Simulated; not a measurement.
# C4NH9, r2SCAN: a self-consistent calculation at fixed positions

Program: an electronic-structure code (development build), plane waves with its own PAW datasets. The system is an isolated atom, molecule or cluster in a periodic box.

## Input

Lengths are in Å, energies in eV and positions fractional. Keys for the starting density, mixing and convergence are left out.

```yaml
crystal:
  lattice:
    - [15.415831, 0.0, 0.0]
    - [0.0, 16.447903, 0.0]
    - [0.0, 0.0, 15.959883]
  atoms:
    - { symbol: C, position: [0.536078323, 0.403084647, 0.587519928] }
    - { symbol: C, position: [0.499875721, 0.473714928, 0.51983763] }
    - { symbol: C, position: [0.557090376, 0.531745438, 0.492481456] }
    - { symbol: "N", position: [0.409931568, 0.453783005, 0.482373001] }
    - { symbol: C, position: [0.510946585, 0.591555164, 0.423523206] }
    - { symbol: H, position: [0.570292963, 0.359992001, 0.554353914] }
    - { symbol: H, position: [0.590695983, 0.442793081, 0.612700655] }
    - { symbol: H, position: [0.498230679, 0.399819085, 0.629000209] }
    - { symbol: H, position: [0.615906952, 0.537119839, 0.515937451] }
    - { symbol: H, position: [0.394318358, 0.517149295, 0.474050364] }
    - { symbol: H, position: [0.384093048, 0.421931152, 0.535896486] }
    - { symbol: H, position: [0.570562222, 0.640007999, 0.420572836] }
    - { symbol: H, position: [0.449751386, 0.612290605, 0.451462209] }
    - { symbol: H, position: [0.500841148, 0.557173564, 0.370999791] }
kpoints:
  mp_grid: { grid: [1, 1, 1], shift: [0.0, 0.0, 0.0] }
magnetization:
  spin_polarized: false
scf:
  occupations: { method: fermi_dirac, width: 0.0429 }
  lower_state_search: "off"
hamiltonian:
  pseudopotentials: { kind: paw }
  xc: r2scan
basis:
  ecutwfc: 500
```

## Result

- Free energy: -1532.7117 eV per cell, -109.4794 eV per atom (its zero depends on the PAW datasets)
- Energy extrapolated to zero smearing: -1532.7117 eV per cell
- Valence electrons: 30
- k-points at the start of the run: 1
- Spin: not polarised

Electrons near each atom are the smooth valence density's integral over a sphere (radii in Å: C 1.06, N 1.02, H 0.66). The spheres may overlap, only waves up to 11 Å⁻¹ are summed, and the values aren't ionic charges.

| Atom | Electrons |
|---|---|
| C 1 | 4.72 |
| C 2 | 4.33 |
| C 3 | 4.56 |
| N 4 | 5.23 |
| C 5 | 4.44 |
| H 6 | 0.94 |
| H 7 | 0.83 |
| H 8 | 1.19 |
| H 9 | 1.01 |
| H 10 | 0.86 |
| H 11 | 0.86 |
| H 12 | 0.74 |
| H 13 | 0.87 |
| H 14 | 0.97 |

Long-wave Fourier components of the smooth valence density, as its integral over the cell times exp(-iG·r), in electrons:

| h k l | d, Å | Re | Im |
|---|---|---|---|
| 0 1 0 | 16.448 | -26.4 | -1.49 |
| 0 0 1 | 15.960 | -27.3 | 0.27 |
| 1 0 0 | 15.416 | -27.2 | 0.36 |
| 0 1 1 | 11.454 | 27.9 | 1.10 |
| 0 1 -1 | 11.454 | 20.3 | 1.47 |
| 1 1 0 | 11.248 | 23.3 | 1.14 |
| 1 -1 0 | 11.248 | 24.6 | -1.21 |
| 1 0 1 | 11.088 | 23.7 | -0.25 |
| 1 0 -1 | 11.088 | 25.7 | 0.18 |
| 1 1 1 | 9.194 | -23.8 | -0.40 |
| 1 1 -1 | 9.194 | -18.3 | -2.04 |
| 1 -1 1 | 9.194 | -18.1 | 0.25 |
| 1 -1 -1 | 9.194 | -27.0 | 1.30 |
| 0 2 0 | 8.224 | 17.5 | 2.65 |

This state isn't known to be the ground state.
